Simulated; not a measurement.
# Pt12Lu4, PBE: a self-consistent calculation at fixed positions

Program: an electronic-structure code (development build), plane waves with its own PAW datasets. The cell is strained, with displaced atoms. It was generated, and needn't be a real material.

## Input

Lengths are in Å, energies in eV and positions fractional. Keys for the starting density, mixing and convergence are left out.

```yaml
crystal:
  lattice:
    - [3.952413, 4.061709, -4.183766]
    - [-4.054902, 4.062974, 4.082542]
    - [4.034461, -0.101857, 4.163958]
  atoms:
    - { symbol: Pt, position: [0.372427, 0.11905, 0.749661] }
    - { symbol: Pt, position: [0.873784, 0.625965, 0.735813] }
    - { symbol: Pt, position: [0.126941, 0.364535, 0.249544] }
    - { symbol: Pt, position: [0.619573, 0.877706, 0.252067] }
    - { symbol: Pt, position: [0.994051, 0.000489, 0.49535] }
    - { symbol: Pt, position: [0.501119, 0.496956, 0.50377] }
    - { symbol: Pt, position: [0.747623, 0.250791, 0.009442] }
    - { symbol: Pt, position: [0.243752, 0.741648, 0.003687] }
    - { symbol: Pt, position: [0.376279, 0.116861, 0.247487] }
    - { symbol: Pt, position: [0.873454, 0.628053, 0.244991] }
    - { symbol: Pt, position: [0.124315, 0.372796, 0.750296] }
    - { symbol: Pt, position: [0.623337, 0.879688, 0.743757] }
    - { symbol: Lu, position: [0.00551, 0.996171, 0.999945] }
    - { symbol: Lu, position: [0.490898, 0.490044, 0.008164] }
    - { symbol: Lu, position: [0.753843, 0.253635, 0.500882] }
    - { symbol: Lu, position: [0.248235, 0.753791, 0.504803] }
kpoints:
  mp_grid: { grid: [3, 3, 3], shift: [0.0, 0.5, 0.5] }
magnetization:
  spin_polarized: false
scf:
  occupations: { method: fermi_dirac }
  lower_state_search: "off"
hamiltonian:
  pseudopotentials: { kind: paw }
  xc: pbe
basis:
  ecutwfc: 420
```

## Result

- Free energy: -209221.9429 eV per cell, -13076.3714 eV per atom (its zero depends on the PAW datasets)
- Energy extrapolated to zero smearing: -209221.7489 eV per cell
- Valence electrons: 316
- k-points at the start of the run: 14
- Spin: not polarised

Electrons near each atom are the smooth valence density's integral over a sphere (radii in Å: Pt 1.40, Lu 1.40). The spheres may overlap, only waves up to 11 Å⁻¹ are summed, and the values aren't ionic charges.

| Atom | Electrons |
|---|---|
| Pt 1 | 17.03 |
| Pt 2 | 17.02 |
| Pt 3 | 17.03 |
| Pt 4 | 17.01 |
| Pt 5 | 17.03 |
| Pt 6 | 17.00 |
| Pt 7 | 17.00 |
| Pt 8 | 17.02 |
| Pt 9 | 17.06 |
| Pt 10 | 17.02 |
| Pt 11 | 17.02 |
| Pt 12 | 17.00 |
| Lu 13 | 23.15 |
| Lu 14 | 23.14 |
| Lu 15 | 23.18 |
| Lu 16 | 23.16 |

Long-wave Fourier components of the smooth valence density, as its integral over the cell times exp(-iG·r), in electrons:

| h k l | d, Å | Re | Im |
|---|---|---|---|
| 0 1 0 | 6.638 | 1.87 | -1.36 |
| 1 0 0 | 6.631 | 0.52 | -1.87 |
| 0 0 1 | 5.792 | -1.47 | -1.77 |
| 1 -1 0 | 5.751 | -0.69 | -2.09 |
| 1 0 -1 | 4.468 | -1.32 | -4.78 |
| 0 1 -1 | 4.387 | 0.50 | -1.42 |
| 0 1 1 | 4.341 | -1.75 | -2.01 |
| 1 0 1 | 4.264 | 0.43 | -2.81 |
| 1 -1 -1 | 4.147 | 25.7 | 0.23 |
| 1 1 0 | 4.060 | 25.5 | 0.83 |
| 1 -1 1 | 4.018 | 25.6 | -2.10 |
| 1 -2 0 | 3.469 | -4.30 | 1.47 |
| 2 -1 0 | 3.466 | 1.86 | -2.24 |
| 1 1 -1 | 3.381 | 1.34 | 5.06 |

This state isn't known to be the ground state.
